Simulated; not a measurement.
# ReF6Rb2, a composed functional: a self-consistent calculation at fixed positions

Program: an electronic-structure code (development build), plane waves with its own PAW datasets. The cell is strained, with displaced atoms. It was generated, and needn't be a real material.

## Input

Lengths are in Å, energies in eV and positions fractional. Keys for the starting density, mixing and convergence are left out.

```yaml
crystal:
  lattice:
    - [2.992043, 5.382982, -0.002275]
    - [-3.055538, 5.419641, -0.043541]
    - [0.032487, -0.020824, 4.795549]
  atoms:
    - { symbol: Re, position: [0.97187, 0.001507, 0.001065] }
    - { symbol: F, position: [0.303441, 0.857912, 0.206843] }
    - { symbol: F, position: [0.832846, 0.338314, 0.196924] }
    - { symbol: F, position: [0.83482, 0.848445, 0.217364] }
    - { symbol: F, position: [0.163553, 0.137984, 0.73937] }
    - { symbol: F, position: [0.119008, 0.704328, 0.748002] }
    - { symbol: F, position: [0.708153, 0.155744, 0.788721] }
    - { symbol: Rb, position: [0.312613, 0.351069, 0.263717] }
    - { symbol: Rb, position: [0.667719, 0.685489, 0.689681] }
kpoints:
  mp_grid: { grid: [2, 2, 3], shift: [0, 0, 0] }
magnetization:
  spin_polarized: false
scf:
  occupations: { method: fermi_dirac, width: 0.0284 }
hamiltonian:
  pseudopotentials: { kind: paw }
  xc:
    exchange: pbe
    correlation: pbe
    exx: { coeff: 0.272, omega: 0.266 }
basis:
  ecutwfc: 420
```

## Result

The hybrid ran on the mesh above. Its free energy and density were then corrected to a 4×4×4 mesh, by adding the change that a PBE run showed between the two meshes.

- Free energy: -22261.1857 eV per cell, -2473.4651 eV per atom (its zero depends on the PAW datasets)
- Valence electrons: 75
- k-points at the start of the run: 8
- Spin: not polarised

Electrons near each atom are the smooth valence density's integral over a sphere (radii in Å: Re 1.40, F 0.96, Rb 1.40). The spheres may overlap, only waves up to 11 Å⁻¹ are summed, and the values aren't ionic charges.

| Atom | Electrons |
|---|---|
| Re 1 | 14.42 |
| F 2 | 6.74 |
| F 3 | 6.75 |
| F 4 | 6.80 |
| F 5 | 6.71 |
| F 6 | 6.77 |
| F 7 | 6.88 |
| Rb 8 | 7.45 |
| Rb 9 | 7.45 |

Long-wave Fourier components of the smooth valence density, as its integral over the cell times exp(-iG·r), in electrons:

| h k l | d, Å | Re | Im |
|---|---|---|---|
| 1 1 0 | 5.401 | 13.2 | 1.41 |
| 0 1 0 | 5.303 | 15.6 | 1.40 |
| 1 0 0 | 5.250 | 16.8 | 2.96 |
| 0 0 1 | 4.795 | 14.5 | 0.01 |
| 1 1 -1 | 3.601 | 13.3 | 1.33 |
| 0 1 -1 | 3.585 | 12.1 | -4.31 |
| 1 1 1 | 3.571 | 12.4 | 2.90 |
| 1 0 1 | 3.554 | 10.3 | 5.15 |
| 0 1 1 | 3.529 | 10.9 | 0.61 |
| 1 0 -1 | 3.527 | 11.0 | 1.72 |
| 1 2 0 | 3.110 | 5.90 | -1.19 |
| 2 1 0 | 3.078 | 5.69 | 5.37 |
| 1 -1 0 | 3.023 | 6.50 | -0.53 |
| 2 2 0 | 2.700 | -12.5 | 2.22 |

This state isn't known to be the ground state.
